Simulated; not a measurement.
# Ba2Ge4, PBE: a self-consistent calculation at fixed positions

Program: an electronic-structure code (development build), plane waves with its own PAW datasets. The cell matches entry 7221211 of the Crystallography Open Database, at 1.013 times its volume per atom.

## Input

Lengths are in Å, energies in eV and positions fractional. Keys for the starting density, mixing and convergence are left out.

```yaml
crystal:
  lattice:
    - [0.0, 4.775844, 0.0]
    - [4.775844, 0.0, 0.0]
    - [2.387922, 2.387922, -7.397788]
  atoms:
    - { symbol: Ba, position: [0.0, 0.0, 0.0] }
    - { symbol: Ba, position: [0.75, 0.25, 0.5] }
    - { symbol: Ge, position: [0.415, 0.415, 0.17] }
    - { symbol: Ge, position: [0.165, 0.665, 0.67] }
    - { symbol: Ge, position: [0.335, 0.835, 0.33] }
    - { symbol: Ge, position: [0.585, 0.585, 0.83] }
kpoints:
  mp_grid: { grid: [4, 4, 3], shift: [0.5, 0.5, 0.0] }
magnetization:
  spin_polarized: false
scf:
  occupations: { method: fermi_dirac }
  lower_state_search: "off"
hamiltonian:
  pseudopotentials: { kind: paw }
  xc: pbe
basis:
  ecutwfc: 420
```

## Result

- Free energy: -29082.1661 eV per cell, -4847.0277 eV per atom (its zero depends on the PAW datasets)
- Energy extrapolated to zero smearing: -29082.1233 eV per cell
- Valence electrons: 76
- k-points at the start of the run: 16
- Spin: not polarised

Electrons near each atom are the smooth valence density's integral over a sphere (radii in Å: Ba 1.40, Ge 1.40). The spheres may overlap, only waves up to 11 Å⁻¹ are summed, and the values aren't ionic charges.

| Atom | Electrons |
|---|---|
| Ba 1 | 7.39 |
| Ba 2 | 7.39 |
| Ge 3 | 12.93 |
| Ge 4 | 12.93 |
| Ge 5 | 12.93 |
| Ge 6 | 12.93 |

Long-wave Fourier components of the smooth valence density, as its integral over the cell times exp(-iG·r), in electrons:

| h k l | d, Å | Re | Im |
|---|---|---|---|
| 0 1 0 | 4.545 | -14.1 | 14.1 |
| 0 1 1 | 4.545 | -14.1 | -14.1 |
| 1 0 0 | 4.545 | -14.1 | -14.1 |
| 1 0 1 | 4.545 | -14.1 | 14.1 |
| 0 0 2 | 3.699 | -13.7 | 0.00 |
| 0 1 2 | 3.431 | 4.85 | -4.85 |
| 0 1 -1 | 3.431 | 4.85 | 4.85 |
| 1 0 2 | 3.431 | 4.85 | 4.85 |
| 1 0 -1 | 3.431 | 4.85 | -4.85 |
| 1 1 0 | 3.072 | 26.0 | 0.00 |
| 1 1 2 | 3.072 | 26.0 | 0.00 |
| 1 -1 1 | 3.072 | 26.0 | 0.00 |
| 1 -1 -1 | 3.072 | 26.0 | 0.00 |
| 0 1 3 | 2.515 | 17.7 | 17.7 |

This state isn't known to be the ground state.
